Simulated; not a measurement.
# KAlO2, r2SCAN: a self-consistent calculation at fixed positions

Program: an electronic-structure code (development build), plane waves with its own PAW datasets. The cell is a known structure type with other elements put in, then strained and with its atoms displaced. It was generated, and needn't be a real material.

## Input

Lengths are in Å, energies in eV and positions fractional. Keys for the starting density, mixing and convergence are left out.

```yaml
crystal:
  lattice:
    - [1.556059, 2.714004, 0.018167]
    - [-1.585372, 2.730928, 0.028757]
    - [-0.009773, -1.764975, 5.845732]
  atoms:
    - { symbol: K, position: [0.988088, 0.011139, 0.010465] }
    - { symbol: Al, position: [0.431288, 0.481774, 0.483416] }
    - { symbol: O, position: [0.232607, 0.206985, 0.692464] }
    - { symbol: O, position: [0.741601, 0.776398, 0.304057] }
kpoints:
  mp_grid: { grid: [7, 7, 3], shift: [0.5, 0.0, 0.0] }
magnetization:
  spin_polarized: false
scf:
  occupations: { method: gaussian, width: 0.0596 }
  lower_state_search: "off"
hamiltonian:
  pseudopotentials: { kind: paw }
  xc: r2scan
basis:
  ecutwfc: 500
```

## Result

- Free energy: -3224.0431 eV per cell, -806.0108 eV per atom (its zero depends on the PAW datasets)
- Energy extrapolated to zero smearing: -3224.0431 eV per cell
- Valence electrons: 24
- k-points at the start of the run: 74
- Spin: not polarised

Electrons near each atom are the smooth valence density's integral over a sphere (radii in Å: K 1.40, Al 1.40, O 0.95). The spheres may overlap, only waves up to 11 Å⁻¹ are summed, and the values aren't ionic charges.

| Atom | Electrons |
|---|---|
| K 1 | 8.03 |
| Al 2 | 2.27 |
| O 3 | 5.67 |
| O 4 | 5.74 |

Long-wave Fourier components of the smooth valence density, as the integral over the cell of the density times exp(-iG·r), in electrons:

| h k l | d, Å | Re | Im |
|---|---|---|---|
| 0 0 1 | 5.861 | 1.73 | -0.65 |
| 0 0 2 | 2.930 | -1.67 | -0.76 |
| 0 1 0 | 2.707 | 6.23 | -0.23 |
| 1 1 -1 | 2.683 | 5.26 | 0.32 |
| 1 0 0 | 2.678 | 4.61 | 0.29 |
| 1 1 0 | 2.613 | -3.42 | -0.94 |
| 0 1 -1 | 2.600 | -3.63 | -0.34 |
| 1 0 -1 | 2.586 | -3.30 | 0.14 |
| 0 1 1 | 2.336 | 10.0 | -0.13 |
| 1 0 1 | 2.309 | 10.5 | 0.66 |
| 1 1 -2 | 2.297 | 10.2 | 1.25 |
| 1 1 1 | 2.171 | 7.20 | 0.34 |
| 0 1 -2 | 2.143 | 6.47 | 0.27 |
| 1 0 -2 | 2.143 | 7.44 | 0.89 |

This state isn't known to be the ground state.
